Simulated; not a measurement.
# SbMn2Na3O6, revPBE: a self-consistent calculation at fixed positions

Program: an electronic-structure code (development build), plane waves with its own PAW datasets. The cell is a slab in vacuum. It was generated, and needn't be a real material.

## Input

Lengths are in Å, energies in eV and positions fractional. Keys for the starting density, mixing and convergence are left out.

```yaml
crystal:
  lattice:
    - [5.727595, 0.0, 0.0]
    - [0.948265, -5.472813, 0.0]
    - [0.0, 0.0, 21.28844748]
  atoms:
    - { symbol: Sb, position: [0.011772, 0.106791, 0.40841983] }
    - { symbol: Mn, position: [0.185357, 0.021532, 0.56250598] }
    - { symbol: Mn, position: [0.094403, 0.53095, 0.49343168] }
    - { symbol: Na, position: [0.687935, 0.281704, 0.5222204] }
    - { symbol: Na, position: [0.663977, 0.811355, 0.60072241] }
    - { symbol: Na, position: [0.57702, 0.760327, 0.4474927] }
    - { symbol: O, position: [0.415439, 0.673371, 0.54783114] }
    - { symbol: O, position: [0.79374, 0.422293, 0.42478215] }
    - { symbol: O, position: [0.86774, 0.933147, 0.49469979] }
    - { symbol: O, position: [0.254033, 0.658649, 0.39927759] }
    - { symbol: O, position: [0.021234, 0.426511, 0.5772416] }
    - { symbol: O, position: [0.295263, 0.141116, 0.47183688] }
kpoints:
  mp_grid: { grid: [3, 4, 1], shift: [0.0, 0.0, 0.0] }
magnetization:
  spin_polarized: false
scf:
  occupations: { method: fermi_dirac }
  lower_state_search: "off"
hamiltonian:
  pseudopotentials: { kind: paw }
  xc: revpbe
efield:
  axis: 3
  dipole_correction: true
  amplitude: -0.214
basis:
  ecutwfc: 420
```

## Result

- Free energy: -22164.1824 eV per cell, -1847.0152 eV per atom (its zero depends on the PAW datasets)
- Energy extrapolated to zero smearing: -22163.8807 eV per cell
- Valence electrons: 108
- k-points at the start of the run: 7
- Spin: not polarised

Electrons near each atom are the smooth valence density's integral over a sphere (radii in Å: Sb 1.40, Mn 1.40, Na 1.40, O 0.95). The spheres may overlap, only waves up to 11 Å⁻¹ are summed, and the values aren't ionic charges.

| Atom | Electrons |
|---|---|
| Sb 1 | 13.00 |
| Mn 2 | 13.97 |
| Mn 3 | 14.09 |
| Na 4 | 8.49 |
| Na 5 | 8.38 |
| Na 6 | 8.53 |
| O 7 | 5.50 |
| O 8 | 5.59 |
| O 9 | 5.54 |
| O 10 | 5.36 |
| O 11 | 5.49 |
| O 12 | 5.53 |

Long-wave Fourier components of the smooth valence density, as its integral over the cell times exp(-iG·r), in electrons:

| h k l | d, Å | Re | Im |
|---|---|---|---|
| 0 0 1 | 21.288 | -98.4 | -2.34 |
| 0 0 2 | 10.644 | 73.1 | 3.21 |
| 0 0 3 | 7.096 | -40.5 | -2.03 |
| 1 0 0 | 5.644 | 18.5 | -7.68 |
| 0 1 0 | 5.473 | 4.29 | 3.26 |
| 1 0 1 | 5.455 | -17.0 | 2.35 |
| 1 0 -1 | 5.455 | -16.1 | 12.1 |
| 0 0 4 | 5.322 | 10.4 | -0.62 |
| 0 1 1 | 5.301 | -6.30 | -0.56 |
| 0 1 -1 | 5.301 | 0.24 | -4.19 |
| 1 0 2 | 4.986 | 11.0 | 1.36 |
| 1 0 -2 | 4.986 | 12.1 | -13.4 |
| 0 1 2 | 4.867 | 4.56 | -3.23 |
| 0 1 -2 | 4.867 | -5.12 | 3.43 |

This state isn't known to be the ground state.
